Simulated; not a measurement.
# In2Mg4, PBE: a self-consistent calculation at fixed positions

Program: an electronic-structure code (development build), plane waves with its own PAW datasets. The cell is a known structure type with other elements put in, at an estimated volume. It was generated, and needn't be a real material.

## Input

Lengths are in Å, energies in eV and positions fractional. Keys for the starting density, mixing and convergence are left out.

```yaml
crystal:
  lattice:
    - [0.0, 3.343633, 3.343633]
    - [3.343633, 0.0, 3.343633]
    - [3.343633, 3.343633, 0.0]
  atoms:
    - { symbol: In, position: [0.0, 0.0, 0.0] }
    - { symbol: In, position: [0.25, 0.25, 0.25] }
    - { symbol: Mg, position: [0.625, 0.625, 0.625] }
    - { symbol: Mg, position: [0.125, 0.625, 0.625] }
    - { symbol: Mg, position: [0.625, 0.625, 0.125] }
    - { symbol: Mg, position: [0.625, 0.125, 0.625] }
kpoints:
  mp_grid: { grid: [5, 5, 5], shift: [0.0, 0.0, 0.0] }
magnetization:
  spin_polarized: false
scf:
  occupations: { method: cold, width: 0.1922 }
  lower_state_search: "off"
hamiltonian:
  pseudopotentials: { kind: paw }
  xc: pbe
basis:
  ecutwfc: 420
```

## Result

- Free energy: -18879.1029 eV per cell, -3146.5172 eV per atom (its zero depends on the PAW datasets)
- Energy extrapolated to zero smearing: -18879.1012 eV per cell
- Valence electrons: 66
- k-points at the start of the run: 10
- Spin: not polarised

Electrons near each atom are the smooth valence density's integral over a sphere (radii in Å: In 1.40, Mg 1.40). The spheres may overlap, only waves up to 11 Å⁻¹ are summed, and the values aren't ionic charges.

| Atom | Electrons |
|---|---|
| In 1 | 12.08 |
| In 2 | 12.08 |
| Mg 3 | 9.99 |
| Mg 4 | 9.99 |
| Mg 5 | 9.99 |
| Mg 6 | 9.99 |

Long-wave Fourier components of the smooth valence density, as the integral over the cell of the density times exp(-iG·r), in electrons:

| h k l | d, Å | Re | Im |
|---|---|---|---|
| 0 0 1 | 3.861 | -2.11 | 2.11 |
| 0 1 0 | 3.861 | -2.11 | 2.11 |
| 1 0 0 | 3.861 | -2.11 | 2.11 |
| 1 1 1 | 3.861 | -2.11 | -2.11 |
| 1 2 1 | 2.364 | 11.9 | 0.00 |
| 2 1 1 | 2.364 | 11.9 | 0.00 |
| 0 1 -1 | 2.364 | 11.9 | 0.00 |
| 1 0 -1 | 2.364 | 11.9 | 0.00 |
| 1 1 2 | 2.364 | 11.9 | 0.00 |
| 1 -1 0 | 2.364 | 11.9 | 0.00 |
| 0 2 1 | 2.016 | 12.8 | 12.8 |
| 1 2 0 | 2.016 | 12.8 | 12.8 |
| 1 2 2 | 2.016 | 12.8 | -12.8 |
| 1 -1 1 | 2.016 | 12.8 | -12.8 |

This state isn't known to be the ground state.
